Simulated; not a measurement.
# Ni2F4, HSE06: a self-consistent calculation at fixed positions

Program: an electronic-structure code (development build), plane waves with its own PAW datasets. The cell is a known structure type with other elements put in, at an estimated volume. It was generated, and needn't be a real material.

## Input

Lengths are in Å, energies in eV and positions fractional. Keys for the starting density, mixing and convergence are left out.

```yaml
crystal:
  lattice:
    - [4.654673, 0.0, 0.0]
    - [0.0, 4.654673, 0.0]
    - [0.0, 0.0, 3.14984]
  atoms:
    - { symbol: Ni, position: [0.0, 0.0, 0.0], spin: 2.0 }
    - { symbol: Ni, position: [0.5, 0.5, 0.5], spin: -2.0 }
    - { symbol: F, position: [0.3052, 0.3052, 0.0] }
    - { symbol: F, position: [0.1948, 0.8052, 0.5] }
    - { symbol: F, position: [0.6948, 0.6948, 0.0] }
    - { symbol: F, position: [0.8052, 0.1948, 0.5] }
kpoints:
  mp_grid: { grid: [4, 4, 6], shift: [0, 0, 0] }
magnetization:
  spin_polarized: true
scf:
  occupations: { method: fermi_dirac }
hamiltonian:
  pseudopotentials: { kind: paw }
  xc: hse06
basis:
  ecutwfc: 420
```

## Result

- Free energy: -14911.2184 eV per cell, -2485.2031 eV per atom (its zero depends on the PAW datasets)
- Energy extrapolated to zero smearing: -14911.2184 eV per cell
- Valence electrons: 64
- k-points at the start of the run: 28
- Spin: collinear
- Total spin moment of the cell: about 0.0 μB

Electrons near each atom are the smooth valence density's integral over a sphere (radii in Å: Ni 1.38, F 0.96). The spheres may overlap, only waves up to 11 Å⁻¹ are summed, and the values aren't ionic charges. The spin moments are the program's own, from other spheres that don't overlap.

| Atom | Electrons | Spin moment, μB |
|---|---|---|
| Ni 1 | 17.40 | 1.76 |
| Ni 2 | 17.40 | -1.76 |
| F 3 | 6.77 | -0.03 |
| F 4 | 6.77 | 0.03 |
| F 5 | 6.77 | -0.03 |
| F 6 | 6.77 | 0.03 |

Long-wave Fourier components of the smooth valence density, as its integral over the cell times exp(-iG·r), in electrons:

| h k l | d, Å | Re | Im |
|---|---|---|---|
| 1 1 0 | 3.291 | 30.4 | 0.00 |
| 1 -1 0 | 3.291 | 30.4 | 0.00 |
| 0 1 1 | 2.609 | 18.1 | 0.00 |
| 0 1 -1 | 2.609 | 18.1 | 0.00 |
| 1 0 1 | 2.609 | 18.1 | 0.00 |
| 1 0 -1 | 2.609 | 18.1 | 0.00 |
| 0 2 0 | 2.327 | 9.22 | 0.00 |
| 2 0 0 | 2.327 | 9.22 | 0.00 |
| 1 1 1 | 2.276 | -16.1 | 0.00 |
| 1 1 -1 | 2.276 | -16.1 | 0.00 |
| 1 -1 1 | 2.276 | 16.1 | 0.00 |
| 1 -1 -1 | 2.276 | 16.1 | 0.00 |
| 1 2 0 | 2.082 | 10.1 | 0.00 |
| 1 -2 0 | 2.082 | -10.1 | 0.00 |

This state isn't known to be the ground state.
